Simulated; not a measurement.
# F6YCs2Na, r2SCAN: a self-consistent calculation at fixed positions

Program: an electronic-structure code (development build), plane waves with its own PAW datasets. The cell matches entry 1539464 of the Crystallography Open Database, at 1.045 times its volume per atom.

## Input

Lengths are in Å, energies in eV and positions fractional. Keys for the starting density, mixing and convergence are left out.

```yaml
crystal:
  lattice:
    - [0.0, 4.604211, 4.604211]
    - [4.604211, 0.0, 4.604211]
    - [4.604211, 4.604211, 0.0]
  atoms:
    - { symbol: F, position: [0.75, 0.25, 0.25] }
    - { symbol: F, position: [0.25, 0.75, 0.25] }
    - { symbol: F, position: [0.25, 0.75, 0.75] }
    - { symbol: F, position: [0.75, 0.25, 0.75] }
    - { symbol: F, position: [0.25, 0.25, 0.75] }
    - { symbol: F, position: [0.75, 0.75, 0.25] }
    - { symbol: "Y", position: [0.0, 0.0, 0.0] }
    - { symbol: Cs, position: [0.25, 0.25, 0.25] }
    - { symbol: Cs, position: [0.75, 0.75, 0.75] }
    - { symbol: Na, position: [0.5, 0.5, 0.5] }
kpoints:
  mp_grid: { grid: [4, 4, 4], shift: [0.0, 0.0, 0.0] }
magnetization:
  spin_polarized: false
scf:
  occupations: { method: cold, width: 0.0101 }
  lower_state_search: "off"
hamiltonian:
  pseudopotentials: { kind: paw }
  xc: r2scan
basis:
  ecutwfc: 500
```

## Result

- Free energy: -21596.8112 eV per cell, -2159.6811 eV per atom (its zero depends on the PAW datasets)
- Energy extrapolated to zero smearing: -21596.8112 eV per cell
- Valence electrons: 80
- k-points at the start of the run: 8
- Spin: not polarised

Electrons near each atom are the smooth valence density's integral over a sphere (radii in Å: F 0.96, Y 1.40, Cs 1.40, Na 1.40). The spheres may overlap, only waves up to 11 Å⁻¹ are summed, and the values aren't ionic charges.

| Atom | Electrons |
|---|---|
| F 1 | 6.72 |
| F 2 | 6.72 |
| F 3 | 6.72 |
| F 4 | 6.72 |
| F 5 | 6.72 |
| F 6 | 6.72 |
| Y 7 | 8.71 |
| Cs 8 | 6.69 |
| Cs 9 | 6.69 |
| Na 10 | 8.39 |

Long-wave Fourier components of the smooth valence density, as its integral over the cell times exp(-iG·r), in electrons:

| h k l | d, Å | Re | Im |
|---|---|---|---|
| 0 0 1 | 5.316 | 0.09 | 0.00 |
| 0 1 0 | 5.316 | 0.09 | 0.00 |
| 1 0 0 | 5.316 | 0.09 | 0.00 |
| 1 1 1 | 5.316 | 0.09 | 0.00 |
| 0 1 1 | 4.604 | 17.2 | 0.00 |
| 1 0 1 | 4.604 | 17.2 | 0.00 |
| 1 1 0 | 4.604 | 17.2 | 0.00 |
| 0 1 -1 | 3.256 | 7.91 | 0.00 |
| 1 0 -1 | 3.256 | 7.91 | 0.00 |
| 1 1 2 | 3.256 | 7.91 | 0.00 |
| 1 -1 0 | 3.256 | 7.91 | 0.00 |
| 1 2 1 | 3.256 | 7.91 | 0.00 |
| 2 1 1 | 3.256 | 7.91 | 0.00 |
| 0 1 2 | 2.776 | -1.67 | 0.00 |

This state isn't known to be the ground state.
